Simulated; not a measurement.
# WN, a composed functional: a self-consistent calculation at fixed positions

Program: an electronic-structure code (development build), plane waves with its own PAW datasets. The cell is a known structure type with other elements put in, then strained and with its atoms displaced. It was generated, and needn't be a real material.

## Input

Lengths are in Å, energies in eV and positions fractional. Keys for the starting density, mixing and convergence are left out.

```yaml
crystal:
  lattice:
    - [0.060996, 2.122308, 2.1263]
    - [2.303978, -0.067852, 2.255148]
    - [2.339987, 2.287165, -0.103861]
  atoms:
    - { symbol: W, position: [0.043584, 0.97755, 0.019424], spin: 1.0 }
    - { symbol: "N", position: [0.51452, 0.479518, 0.475979] }
kpoints:
  mp_grid: { grid: [4, 4, 4], shift: [0, 0, 0] }
magnetization:
  spin_polarized: true
scf:
  occupations: { method: gaussian, width: 0.1183 }
hamiltonian:
  pseudopotentials: { kind: paw }
  xc:
    exchange: pbe
    correlation: pbe
    exx: { coeff: 0.332, omega: 0.252 }
basis:
  ecutwfc: 420
```

## Result

The hybrid ran on the mesh above. Its free energy and density were then corrected to a 7×7×7 mesh, by adding the change that a PBE run showed between the two meshes.

- Free energy: -10768.6165 eV per cell, -5384.3083 eV per atom (its zero depends on the PAW datasets)
- Valence electrons: 19
- k-points at the start of the run: 36
- Spin: collinear, with every site's spin moment under 0.01 μB

Electrons near each atom are the smooth valence density's integral over a sphere (radii in Å: W 1.40, N 1.02). The spheres may overlap, only waves up to 11 Å⁻¹ are summed, and the values aren't ionic charges.

| Atom | Electrons |
|---|---|
| W 1 | 12.45 |
| N 2 | 5.01 |

Long-wave Fourier components of the smooth valence density, as the integral over the cell of the density times exp(-iG·r), in electrons:

| h k l | d, Å | Re | Im |
|---|---|---|---|
| 0 0 1 | 2.723 | 3.36 | -1.30 |
| 0 1 0 | 2.667 | 3.21 | 0.49 |
| 1 1 1 | 2.557 | 2.84 | -2.10 |
| 1 0 0 | 2.467 | 2.58 | -1.29 |
| 0 1 1 | 2.290 | 7.44 | 0.78 |
| 1 1 0 | 2.233 | 7.11 | -0.53 |
| 1 0 1 | 2.228 | 6.73 | -1.68 |
| 0 1 -1 | 1.666 | 3.84 | 0.61 |
| 1 1 2 | 1.633 | 3.46 | -0.41 |
| 1 2 1 | 1.610 | 3.50 | 0.15 |
| 1 0 -1 | 1.587 | 3.37 | -0.62 |
| 1 -1 0 | 1.563 | 3.02 | -1.07 |
| 2 1 1 | 1.501 | 2.56 | -0.78 |
| 1 0 2 | 1.403 | 0.47 | -0.81 |

This state isn't known to be the ground state.
